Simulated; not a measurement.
# Li6Cs2Sc, a composed functional: a self-consistent calculation at fixed positions

Program: an electronic-structure code (development build), plane waves with its own PAW datasets. The cell is a known structure type with other elements put in, at an estimated volume. It was generated, and needn't be a real material.

## Input

Lengths are in Å, energies in eV and positions fractional. Keys for the starting density, mixing and convergence are left out.

```yaml
crystal:
  lattice:
    - [3.309082, 5.731496, 0.0]
    - [-3.309082, 5.731496, 0.0]
    - [0.0, 0.0, 5.333752]
  atoms:
    - { symbol: Li, position: [0.179, 0.642, 0.24] }
    - { symbol: Li, position: [0.179, 0.179, 0.24] }
    - { symbol: Li, position: [0.642, 0.179, 0.24] }
    - { symbol: Li, position: [0.821, 0.358, 0.76] }
    - { symbol: Li, position: [0.358, 0.821, 0.76] }
    - { symbol: Li, position: [0.821, 0.821, 0.76] }
    - { symbol: Cs, position: [0.3333, 0.3334, 0.743] }
    - { symbol: Cs, position: [0.6667, 0.6666, 0.257] }
    - { symbol: Sc, position: [0.0, 0.0, 0.0] }
kpoints:
  mp_grid: { grid: [3, 3, 4], shift: [0.0, 0.0, 0.0] }
magnetization:
  spin_polarized: false
scf:
  occupations: { method: fermi_dirac }
  lower_state_search: "off"
hamiltonian:
  pseudopotentials: { kind: paw }
  xc: { exchange: r2scan, correlation: pbe }
basis:
  ecutwfc: 500
```

## Result

- Free energy: -14732.4665 eV per cell, -1636.9407 eV per atom (its zero depends on the PAW datasets)
- Energy extrapolated to zero smearing: -14732.2924 eV per cell
- Valence electrons: 47
- k-points at the start of the run: 14
- Spin: not polarised

Electrons near each atom are the smooth valence density's integral over a sphere (radii in Å: Li 1.40, Cs 1.40, Sc 1.40). The spheres may overlap, only waves up to 11 Å⁻¹ are summed, and the values aren't ionic charges.

| Atom | Electrons |
|---|---|
| Li 1 | 2.66 |
| Li 2 | 2.66 |
| Li 3 | 2.66 |
| Li 4 | 2.66 |
| Li 5 | 2.66 |
| Li 6 | 2.66 |
| Cs 7 | 6.75 |
| Cs 8 | 6.75 |
| Sc 9 | 9.68 |

Long-wave Fourier components of the smooth valence density, as its integral over the cell times exp(-iG·r), in electrons:

| h k l | d, Å | Re | Im |
|---|---|---|---|
| 0 1 0 | 5.731 | 4.03 | 0.00 |
| 1 0 0 | 5.731 | 4.03 | 0.00 |
| 1 1 0 | 5.731 | 4.03 | 0.00 |
| 0 0 1 | 5.334 | 9.52 | 0.00 |
| 0 1 1 | 3.905 | 11.2 | 0.00 |
| 0 1 -1 | 3.905 | 4.35 | 0.00 |
| 1 0 1 | 3.905 | 11.2 | 0.00 |
| 1 0 -1 | 3.905 | 4.34 | 0.00 |
| 1 1 1 | 3.905 | 4.34 | 0.00 |
| 1 1 -1 | 3.905 | 11.2 | 0.00 |
| 1 2 0 | 3.309 | 10.4 | 0.00 |
| 1 -1 0 | 3.309 | 10.4 | 0.00 |
| 2 1 0 | 3.309 | 10.4 | 0.00 |
| 0 2 0 | 2.866 | -2.00 | 0.00 |

This state isn't known to be the ground state.
